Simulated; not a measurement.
# H2Hf, PBE0: a self-consistent calculation at fixed positions

Program: an electronic-structure code (development build), plane waves with its own PAW datasets. The cell is strained, with displaced atoms. It was generated, and needn't be a real material.

## Input

Lengths are in Å, energies in eV and positions fractional. Keys for the starting density, mixing and convergence are left out.

```yaml
crystal:
  lattice:
    - [-1.738623, 1.708787, 2.171993]
    - [1.716339, -1.722296, 2.164994]
    - [1.745157, 1.72883, -2.182766]
  atoms:
    - { symbol: H, position: [0.742175, 0.257017, 0.515427] }
    - { symbol: H, position: [0.235422, 0.736704, 0.484569] }
    - { symbol: Hf, position: [0.994222, 0.006958, 0.008275] }
kpoints:
  mp_grid: { grid: [4, 4, 5], shift: [0, 0, 0] }
magnetization:
  spin_polarized: false
scf:
  occupations: { method: gaussian, width: 0.2673 }
hamiltonian:
  pseudopotentials: { kind: paw }
  xc: pbe0
basis:
  ecutwfc: 420
```

## Result

The hybrid ran on the mesh above. Its free energy and density were then corrected to a 7×7×7 mesh, by adding the change that a PBE run showed between the two meshes.

- Free energy: -15752.6474 eV per cell, -5250.8825 eV per atom (its zero depends on the PAW datasets)
- Valence electrons: 28
- k-points at the start of the run: 42
- Spin: not polarised

Electrons near each atom are the smooth valence density's integral over a sphere (radii in Å: H 0.66, Hf 1.40). The spheres may overlap, only waves up to 11 Å⁻¹ are summed, and the values aren't ionic charges.

| Atom | Electrons |
|---|---|
| H 1 | 0.75 |
| H 2 | 0.76 |
| Hf 3 | 24.14 |

Long-wave Fourier components of the smooth valence density, as its integral over the cell times exp(-iG·r), in electrons:

| h k l | d, Å | Re | Im |
|---|---|---|---|
| 1 0 -1 | 2.719 | 16.2 | 1.44 |
| 0 1 -1 | 2.702 | 16.0 | 0.13 |
| 0 1 0 | 2.692 | 15.9 | -0.70 |
| 1 0 0 | 2.686 | 16.0 | 0.58 |
| 0 0 1 | 2.444 | 13.7 | -0.78 |
| 1 -1 0 | 2.434 | 13.6 | 1.13 |
| 1 1 -1 | 2.168 | 12.2 | 0.50 |
| 1 -1 -1 | 1.731 | 10.6 | 1.34 |
| 1 -1 1 | 1.719 | 10.6 | 0.32 |
| 1 1 -2 | 1.631 | 9.78 | 0.94 |
| 2 0 -1 | 1.621 | 9.66 | 1.22 |
| 0 2 -1 | 1.617 | 9.68 | -0.29 |
| 1 1 0 | 1.613 | 9.63 | 0.00 |
| 1 0 -2 | 1.464 | 7.29 | 1.03 |

This state isn't known to be the ground state.
